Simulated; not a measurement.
# CdIn2Te4, a composed functional: a self-consistent calculation at fixed positions

Program: an electronic-structure code (development build), plane waves with its own PAW datasets. The cell is strained, with displaced atoms. It was generated, and needn't be a real material.

## Input

Lengths are in Å, energies in eV and positions fractional. Keys for the starting density, mixing and convergence are left out.

```yaml
crystal:
  lattice:
    - [0.01721, 6.352019, -0.014991]
    - [6.343582, 0.01721, -0.02038]
    - [3.200761, 3.199595, -6.273949]
  atoms:
    - { symbol: Cd, position: [0.98251, 0.000903, 0.022442] }
    - { symbol: In, position: [0.497754, 0.498376, 0.997169] }
    - { symbol: In, position: [0.742868, 0.266391, 0.504369] }
    - { symbol: Te, position: [0.381245, 0.437332, 0.722329] }
    - { symbol: Te, position: [0.647839, 0.122841, 0.279759] }
    - { symbol: Te, position: [0.923928, 0.888651, 0.716364] }
    - { symbol: Te, position: [0.137659, 0.628266, 0.257943] }
kpoints:
  mp_grid: { grid: [3, 3, 3], shift: [0.5, 0.5, 0.5] }
magnetization:
  spin_polarized: false
scf:
  occupations: { method: fermi_dirac, width: 0.0333 }
  lower_state_search: "off"
hamiltonian:
  pseudopotentials: { kind: paw }
  xc: { exchange: r2scan, correlation: pbesol }
basis:
  ecutwfc: 500
```

## Result

- Free energy: -47538.9585 eV per cell, -6791.2798 eV per atom (its zero depends on the PAW datasets)
- Energy extrapolated to zero smearing: -47538.9585 eV per cell
- Valence electrons: 110
- k-points at the start of the run: 14
- Spin: not polarised

Electrons near each atom are the smooth valence density's integral over a sphere (radii in Å: Cd 1.40, In 1.40, Te 1.40). The spheres may overlap, only waves up to 11 Å⁻¹ are summed, and the values aren't ionic charges.

| Atom | Electrons |
|---|---|
| Cd 1 | 18.72 |
| In 2 | 11.37 |
| In 3 | 11.54 |
| Te 4 | 14.16 |
| Te 5 | 14.28 |
| Te 6 | 14.10 |
| Te 7 | 14.20 |

Long-wave Fourier components of the smooth valence density, as its integral over the cell times exp(-iG·r), in electrons:

| h k l | d, Å | Re | Im |
|---|---|---|---|
| 0 0 1 | 6.256 | 9.11 | -2.27 |
| 1 0 1 | 5.675 | 10.5 | -11.7 |
| 0 1 1 | 5.673 | 3.72 | 5.76 |
| 1 0 0 | 5.653 | 8.99 | 10.0 |
| 0 1 0 | 5.643 | 3.90 | -6.99 |
| 1 1 1 | 4.501 | 16.2 | 0.34 |
| 1 -1 0 | 4.476 | 15.4 | 4.69 |
| 1 1 2 | 3.667 | 24.1 | -45.5 |
| 1 -1 -1 | 3.643 | 29.4 | -37.5 |
| 1 1 0 | 3.640 | 43.6 | 43.0 |
| 1 -1 1 | 3.638 | 31.9 | 42.5 |
| 0 1 2 | 3.495 | 9.75 | -13.8 |
| 1 0 2 | 3.494 | 1.25 | 4.97 |
| 1 0 -1 | 3.479 | 4.10 | -6.46 |

This state isn't known to be the ground state.
